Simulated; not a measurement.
# Ge2Br6Mn2, revPBE: a self-consistent calculation at fixed positions

Program: an electronic-structure code (development build), plane waves with its own PAW datasets. The cell is a known structure type with other elements put in, then strained and with its atoms displaced. It was generated, and needn't be a real material.

## Input

Lengths are in Å, energies in eV and positions fractional. Keys for the starting density, mixing and convergence are left out.

```yaml
crystal:
  lattice:
    - [3.619863, 6.235055, -0.040108]
    - [-3.659172, 6.257751, -0.028532]
    - [-0.01015, -0.034749, 6.175428]
  atoms:
    - { symbol: Ge, position: [0.314827, 0.321372, 0.755672] }
    - { symbol: Ge, position: [0.644279, 0.668444, 0.270105] }
    - { symbol: Br, position: [0.188478, 0.160638, 0.255977] }
    - { symbol: Br, position: [0.835063, 0.3254, 0.779415] }
    - { symbol: Br, position: [0.659236, 0.169352, 0.246566] }
    - { symbol: Br, position: [0.824907, 0.86519, 0.786025] }
    - { symbol: Br, position: [0.157229, 0.690051, 0.249254] }
    - { symbol: Br, position: [0.337042, 0.817982, 0.719631] }
    - { symbol: Mn, position: [0.017549, 0.983507, 0.979762] }
    - { symbol: Mn, position: [0.98448, 0.017369, 0.488818] }
kpoints:
  mp_grid: { grid: [3, 3, 3], shift: [0.0, 0.0, 0.5] }
magnetization:
  spin_polarized: false
scf:
  occupations: { method: fermi_dirac }
  lower_state_search: "off"
hamiltonian:
  pseudopotentials: { kind: paw }
  xc: revpbe
basis:
  ecutwfc: 420
```

## Result

- Free energy: -33125.9081 eV per cell, -3312.5908 eV per atom (its zero depends on the PAW datasets)
- Energy extrapolated to zero smearing: -33125.6280 eV per cell
- Valence electrons: 100
- k-points at the start of the run: 14
- Spin: not polarised

Electrons near each atom are the smooth valence density's integral over a sphere (radii in Å: Ge 1.40, Br 1.40, Mn 1.40). The spheres may overlap, only waves up to 11 Å⁻¹ are summed, and the values aren't ionic charges.

| Atom | Electrons |
|---|---|
| Ge 1 | 12.16 |
| Ge 2 | 12.16 |
| Br 3 | 6.02 |
| Br 4 | 6.06 |
| Br 5 | 6.04 |
| Br 6 | 6.14 |
| Br 7 | 6.07 |
| Br 8 | 6.03 |
| Mn 9 | 14.45 |
| Mn 10 | 14.23 |

Long-wave Fourier components of the smooth valence density, as its integral over the cell times exp(-iG·r), in electrons:

| h k l | d, Å | Re | Im |
|---|---|---|---|
| 0 1 0 | 6.306 | 22.8 | -0.58 |
| 1 0 0 | 6.272 | 19.1 | -1.91 |
| 1 1 0 | 6.246 | 21.0 | -1.51 |
| 0 0 1 | 6.175 | -0.02 | 0.51 |
| 1 0 -1 | 4.419 | -9.15 | -4.75 |
| 0 1 -1 | 4.418 | -12.1 | -0.74 |
| 1 1 -1 | 4.416 | 11.2 | 4.11 |
| 0 1 1 | 4.406 | 12.8 | 1.42 |
| 1 0 1 | 4.382 | 13.0 | 1.95 |
| 1 1 1 | 4.367 | -11.3 | 1.66 |
| 1 -1 0 | 3.639 | 35.4 | 1.87 |
| 1 2 0 | 3.624 | 35.8 | 6.51 |
| 2 1 0 | 3.605 | 35.2 | 6.38 |
| 0 2 0 | 3.153 | 0.24 | -0.45 |

This state isn't known to be the ground state.
